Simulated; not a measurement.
# SrCuO3, r2SCAN50: a self-consistent calculation at fixed positions

Program: an electronic-structure code (development build), plane waves with its own PAW datasets. The cell is a known structure type with other elements put in, at an estimated volume. It was generated, and needn't be a real material.

## Input

Lengths are in Å, energies in eV and positions fractional. Keys for the starting density, mixing and convergence are left out.

```yaml
crystal:
  lattice:
    - [3.802205, 0.0, 0.0]
    - [0.0, 3.802205, 0.0]
    - [0.0, 0.0, 3.802205]
  atoms:
    - { symbol: Sr, position: [0.0, 0.0, 0.0] }
    - { symbol: Cu, position: [0.5, 0.5, 0.5], spin: 1.0 }
    - { symbol: O, position: [0.0, 0.5, 0.5] }
    - { symbol: O, position: [0.5, 0.0, 0.5] }
    - { symbol: O, position: [0.5, 0.5, 0.0] }
kpoints:
  mp_grid: { grid: [5, 5, 5], shift: [0, 0, 0] }
magnetization:
  spin_polarized: true
scf:
  occupations: { method: fermi_dirac, width: 0.1086 }
hamiltonian:
  pseudopotentials: { kind: paw }
  xc: r2scan50
basis:
  ecutwfc: 500
```

## Result

- Free energy: -11883.3366 eV per cell, -2376.6673 eV per atom (its zero depends on the PAW datasets)
- Energy extrapolated to zero smearing: -11883.3366 eV per cell
- Valence electrons: 47
- k-points at the start of the run: 10
- Spin: collinear
- Total spin moment of the cell: about 3.0 μB

Electrons near each atom are the smooth valence density's integral over a sphere (radii in Å: Sr 1.40, Cu 1.40, O 0.95). The spheres may overlap, only waves up to 11 Å⁻¹ are summed, and the values aren't ionic charges. The spin moments are the program's own, from other spheres that don't overlap.

| Atom | Electrons | Spin moment, μB |
|---|---|---|
| Sr 1 | 8.07 | -0.01 |
| Cu 2 | 19.91 | 1.10 |
| O 3 | 5.69 | 0.56 |
| O 4 | 5.57 | 0.89 |
| O 5 | 5.78 | 0.33 |

Long-wave Fourier components of the smooth valence density, as its integral over the cell times exp(-iG·r), in electrons:

| h k l | d, Å | Re | Im |
|---|---|---|---|
| 0 0 1 | 3.802 | -14.7 | 0.00 |
| 0 1 0 | 3.802 | -15.2 | 0.00 |
| 1 0 0 | 3.802 | -14.7 | 0.00 |
| 0 1 1 | 2.689 | 13.4 | 0.00 |
| 0 1 -1 | 2.689 | 13.4 | 0.00 |
| 1 0 1 | 2.689 | 13.3 | 0.00 |
| 1 0 -1 | 2.689 | 13.3 | 0.00 |
| 1 1 0 | 2.689 | 13.7 | 0.00 |
| 1 -1 0 | 2.689 | 13.7 | 0.00 |
| 1 1 1 | 2.195 | 0.97 | 0.00 |
| 1 1 -1 | 2.195 | 0.97 | 0.00 |
| 1 -1 1 | 2.195 | 0.97 | 0.00 |
| 1 -1 -1 | 2.195 | 0.97 | 0.00 |
| 0 0 2 | 1.901 | 21.6 | 0.00 |

A later search on this cell and these settings reached a state 12 meV per atom lower, so the state above isn't the ground state.
